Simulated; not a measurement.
# Ba2O6MnW, PBE with spin-orbit coupling: a self-consistent calculation at fixed positions

Program: an electronic-structure code (development build), plane waves with its own PAW datasets. The cell is strained, with displaced atoms. It was generated, and needn't be a real material.

## Input

Lengths are in Å, energies in eV and positions fractional. Keys for the starting density, mixing and convergence are left out.

```yaml
crystal:
  lattice:
    - [0.071279, 3.96764, 4.116668]
    - [4.120908, -0.018224, 4.206171]
    - [4.135712, 4.071947, -0.033028]
  atoms:
    - { symbol: Ba, position: [0.235179, 0.276635, 0.229474] }
    - { symbol: Ba, position: [0.70701, 0.772672, 0.765518] }
    - { symbol: O, position: [0.745236, 0.249228, 0.217193] }
    - { symbol: O, position: [0.290261, 0.761516, 0.251056] }
    - { symbol: O, position: [0.236485, 0.780332, 0.695818] }
    - { symbol: O, position: [0.719174, 0.235293, 0.766565] }
    - { symbol: O, position: [0.309297, 0.266809, 0.716433] }
    - { symbol: O, position: [0.787395, 0.824556, 0.209322] }
    - { symbol: Mn, position: [0.014368, 0.031188, 0.973486] }
    - { symbol: W, position: [0.5259, 0.484785, 0.479881] }
kpoints:
  mp_grid: { grid: [4, 4, 4], shift: [0.5, 0.0, 0.5] }
magnetization:
  noncollinear: true
  spin_orbit: true
scf:
  occupations: { method: fermi_dirac }
hamiltonian:
  pseudopotentials: { kind: paw_fr }
  xc: pbe
basis:
  ecutwfc: 420
```

## Result

- Free energy: -29627.0562 eV per cell, -2962.7056 eV per atom (its zero depends on the PAW datasets)
- Energy extrapolated to zero smearing: -29626.9537 eV per cell
- Valence electrons: 85
- k-points at the start of the run: 32
- Spin: spinor wavefunctions, with every site's spin moment under 0.01 μB

Electrons near each atom are the smooth valence density's integral over a sphere (radii in Å: Ba 1.40, O 0.95, Mn 1.40, W 1.40). The spheres may overlap, only waves up to 11 Å⁻¹ are summed, and the values aren't ionic charges.

| Atom | Electrons |
|---|---|
| Ba 1 | 7.41 |
| Ba 2 | 7.43 |
| O 3 | 5.69 |
| O 4 | 5.72 |
| O 5 | 5.62 |
| O 6 | 5.70 |
| O 7 | 5.78 |
| O 8 | 5.63 |
| Mn 9 | 15.07 |
| W 10 | 13.11 |

Long-wave Fourier components of the smooth valence density, as the integral over the cell of the density times exp(-iG·r), in electrons:

| h k l | d, Å | Re | Im |
|---|---|---|---|
| 0 0 1 | 4.792 | 3.70 | 0.63 |
| 0 1 0 | 4.766 | 5.84 | -3.91 |
| 1 1 1 | 4.740 | 0.31 | -2.14 |
| 1 0 0 | 4.630 | -1.39 | 0.65 |
| 1 1 0 | 4.176 | 21.9 | 0.92 |
| 0 1 1 | 4.092 | 20.8 | 0.32 |
| 1 0 1 | 4.027 | 20.6 | 1.99 |
| 1 2 1 | 2.944 | 15.9 | 0.58 |
| 0 1 -1 | 2.943 | 14.8 | -4.29 |
| 1 0 -1 | 2.902 | 14.9 | 3.17 |
| 1 1 2 | 2.901 | 15.8 | -2.14 |
| 2 1 1 | 2.856 | 16.4 | 7.34 |
| 1 -1 0 | 2.840 | 13.5 | 0.29 |
| 1 2 0 | 2.531 | 5.62 | -3.02 |

A later search on this cell and these settings reached a state 86 meV per atom lower, so the state above isn't the ground state.
